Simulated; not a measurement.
# Ir3Nb, r2SCAN: a self-consistent calculation at fixed positions

Program: an electronic-structure code (development build), plane waves with its own PAW datasets. The cell is a known structure type with other elements put in, then strained and with its atoms displaced. It was generated, and needn't be a real material.

## Input

Lengths are in Å, energies in eV and positions fractional. Keys for the starting density, mixing and convergence are left out.

```yaml
crystal:
  lattice:
    - [3.848675, -0.0283, 0.021025]
    - [-0.0283, 3.80561, -0.012192]
    - [0.021025, -0.012192, 3.86075]
  atoms:
    - { symbol: Ir, position: [0.045449, 0.459521, 0.523934] }
    - { symbol: Ir, position: [0.546319, 0.09799, 0.48025] }
    - { symbol: Ir, position: [0.521365, 0.525381, 0.0107] }
    - { symbol: Nb, position: [0.97712, 0.992947, 0.969586] }
kpoints:
  mp_grid: { grid: [5, 5, 5], shift: [0.0, 0.5, 0.5] }
magnetization:
  spin_polarized: false
scf:
  occupations: { method: fermi_dirac }
  lower_state_search: "off"
hamiltonian:
  pseudopotentials: { kind: paw }
  xc: r2scan
basis:
  ecutwfc: 500
```

## Result

- Free energy: -40409.9171 eV per cell, -10102.4793 eV per atom (its zero depends on the PAW datasets)
- Energy extrapolated to zero smearing: -40409.8824 eV per cell
- Valence electrons: 64
- k-points at the start of the run: 63
- Spin: not polarised

Electrons near each atom are the smooth valence density's integral over a sphere (radii in Å: Ir 1.40, Nb 1.40). The spheres may overlap, only waves up to 11 Å⁻¹ are summed, and the values aren't ionic charges.

| Atom | Electrons |
|---|---|
| Ir 1 | 16.66 |
| Ir 2 | 16.73 |
| Ir 3 | 16.51 |
| Nb 4 | 11.86 |

Long-wave Fourier components of the smooth valence density, as the integral over the cell of the density times exp(-iG·r), in electrons:

| h k l | d, Å | Re | Im |
|---|---|---|---|
| 0 0 1 | 3.861 | -3.53 | 1.16 |
| 1 0 0 | 3.848 | -3.56 | 2.97 |
| 0 1 0 | 3.805 | -5.25 | -7.71 |
| 1 0 1 | 2.740 | -2.43 | 6.21 |
| 1 -1 0 | 2.726 | -1.25 | 2.67 |
| 0 1 -1 | 2.719 | -1.40 | 9.55 |
| 1 0 -1 | 2.711 | -3.65 | -2.10 |
| 0 1 1 | 2.702 | -1.90 | 8.56 |
| 1 1 0 | 2.686 | -0.02 | 5.80 |
| 1 -1 1 | 2.240 | 22.7 | -0.39 |
| 1 -1 -1 | 2.214 | 24.0 | -1.01 |
| 1 1 1 | 2.208 | 21.8 | -6.71 |
| 1 1 -1 | 2.202 | 20.9 | -6.45 |
| 0 0 2 | 1.930 | 18.6 | 0.28 |

This state isn't known to be the ground state.
